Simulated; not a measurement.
# Ca5Y, PBE: a self-consistent calculation at fixed positions

Program: an electronic-structure code (development build), plane waves with its own PAW datasets. The cell is a known structure type with other elements put in, at an estimated volume. It was generated, and needn't be a real material.

## Input

Lengths are in Å, energies in eV and positions fractional. Keys for the starting density, mixing and convergence are left out.

```yaml
crystal:
  lattice:
    - [2.973819, 5.150801, 0.0]
    - [-2.973819, 5.150801, 0.0]
    - [0.0, 0.0, 4.9584]
  atoms:
    - { symbol: Ca, position: [0.5, 0.5, 0.5] }
    - { symbol: Ca, position: [0.5, 0.0, 0.5] }
    - { symbol: Ca, position: [0.0, 0.5, 0.5] }
    - { symbol: "Y", position: [0.0, 0.0, 0.0] }
    - { symbol: Ca, position: [0.3333, 0.3334, 0.0] }
    - { symbol: Ca, position: [0.6666, 0.6667, 0.0] }
kpoints:
  mp_grid: { grid: [4, 4, 4], shift: [0.0, 0.0, 0.5] }
magnetization:
  spin_polarized: false
scf:
  occupations: { method: fermi_dirac }
  lower_state_search: "off"
hamiltonian:
  pseudopotentials: { kind: paw }
  xc: pbe
basis:
  ecutwfc: 420
```

## Result

- Free energy: -12926.1868 eV per cell, -2154.3645 eV per atom (its zero depends on the PAW datasets)
- Energy extrapolated to zero smearing: -12926.0595 eV per cell
- Valence electrons: 61
- k-points at the start of the run: 14
- Spin: not polarised

Electrons near each atom are the smooth valence density's integral over a sphere (radii in Å: Ca 1.40, Y 1.40). The spheres may overlap, only waves up to 11 Å⁻¹ are summed, and the values aren't ionic charges.

| Atom | Electrons |
|---|---|
| Ca 1 | 8.80 |
| Ca 2 | 8.80 |
| Ca 3 | 8.80 |
| Y 4 | 8.83 |
| Ca 5 | 8.79 |
| Ca 6 | 8.79 |

Long-wave Fourier components of the smooth valence density, as its integral over the cell times exp(-iG·r), in electrons:

| h k l | d, Å | Re | Im |
|---|---|---|---|
| 0 1 0 | 5.151 | -7.56 | 0.00 |
| 1 0 0 | 5.151 | -7.56 | 0.00 |
| 1 1 0 | 5.151 | -7.55 | 0.00 |
| 0 0 1 | 4.958 | 0.24 | 0.00 |
| 0 1 1 | 3.572 | 6.22 | 0.00 |
| 0 1 -1 | 3.572 | 6.22 | 0.00 |
| 1 0 1 | 3.572 | 6.22 | 0.00 |
| 1 0 -1 | 3.572 | 6.22 | 0.00 |
| 1 1 1 | 3.572 | 6.22 | 0.00 |
| 1 1 -1 | 3.572 | 6.22 | 0.00 |
| 1 -1 0 | 2.974 | 10.7 | 0.01 |
| 1 2 0 | 2.974 | 10.7 | 0.00 |
| 2 1 0 | 2.974 | 10.7 | 0.00 |
| 0 2 0 | 2.575 | 14.0 | 0.00 |

This state isn't known to be the ground state.
